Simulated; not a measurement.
# Zn2P2Ca, PBEsol: a self-consistent calculation at fixed positions

Program: an electronic-structure code (development build), plane waves with its own PAW datasets. The cell is a known structure type with other elements put in, at an estimated volume, with no exact symmetry. It was generated, and needn't be a real material.

## Input

Lengths are in Å, energies in eV and positions fractional. Keys for the starting density, mixing and convergence are left out.

```yaml
crystal:
  lattice:
    - [2.06918475, 3.43012382, -0.00416604]
    - [-2.05218249, 3.42030718, -0.09095258]
    - [0.1469227, -0.09297, 7.04558918]
  atoms:
    - { symbol: Zn, position: [0.344106, 0.309983, 0.627824] }
    - { symbol: Zn, position: [0.655398, 0.600815, 0.397971] }
    - { symbol: P, position: [0.336488, 0.335994, 0.297423] }
    - { symbol: P, position: [0.612487, 0.727534, 0.739533] }
    - { symbol: Ca, position: [0.860106, 0.168277, 0.018621] }
kpoints:
  mp_grid: { grid: [5, 5, 3], shift: [0.0, 0.0, 0.5] }
magnetization:
  spin_polarized: false
scf:
  occupations: { method: fermi_dirac }
  lower_state_search: "off"
hamiltonian:
  pseudopotentials: { kind: paw }
  xc: pbesol
basis:
  ecutwfc: 420
```

## Result

- Free energy: -9838.0604 eV per cell, -1967.6121 eV per atom (its zero depends on the PAW datasets)
- Energy extrapolated to zero smearing: -9838.0593 eV per cell
- Valence electrons: 44
- k-points at the start of the run: 38
- Spin: not polarised

Electrons near each atom are the smooth valence density's integral over a sphere (radii in Å: Zn 1.40, P 1.39, Ca 1.40). The spheres may overlap, only waves up to 11 Å⁻¹ are summed, and the values aren't ionic charges.

| Atom | Electrons |
|---|---|
| Zn 1 | 11.52 |
| Zn 2 | 11.59 |
| P 3 | 4.81 |
| P 4 | 4.66 |
| Ca 5 | 8.46 |

Long-wave Fourier components of the smooth valence density, as its integral over the cell times exp(-iG·r), in electrons:

| h k l | d, Å | Re | Im |
|---|---|---|---|
| 0 0 1 | 7.039 | -9.47 | 0.52 |
| 1 0 0 | 3.538 | -9.37 | 4.37 |
| 0 1 0 | 3.521 | -9.19 | -8.27 |
| 0 0 2 | 3.519 | 3.84 | -0.77 |
| 1 1 0 | 3.424 | -1.69 | -2.55 |
| 0 1 -1 | 3.214 | 6.58 | -5.54 |
| 1 0 1 | 3.190 | 18.4 | 2.69 |
| 1 0 -1 | 3.134 | 4.23 | 5.61 |
| 1 1 -1 | 3.113 | 16.6 | 4.66 |
| 0 1 1 | 3.088 | 15.4 | -0.94 |
| 1 1 1 | 3.047 | 2.40 | -3.55 |
| 0 1 -2 | 2.554 | 13.1 | 1.15 |
| 1 0 2 | 2.523 | -7.59 | 4.92 |
| 1 1 -2 | 2.488 | -7.02 | -5.81 |

This state isn't known to be the ground state.
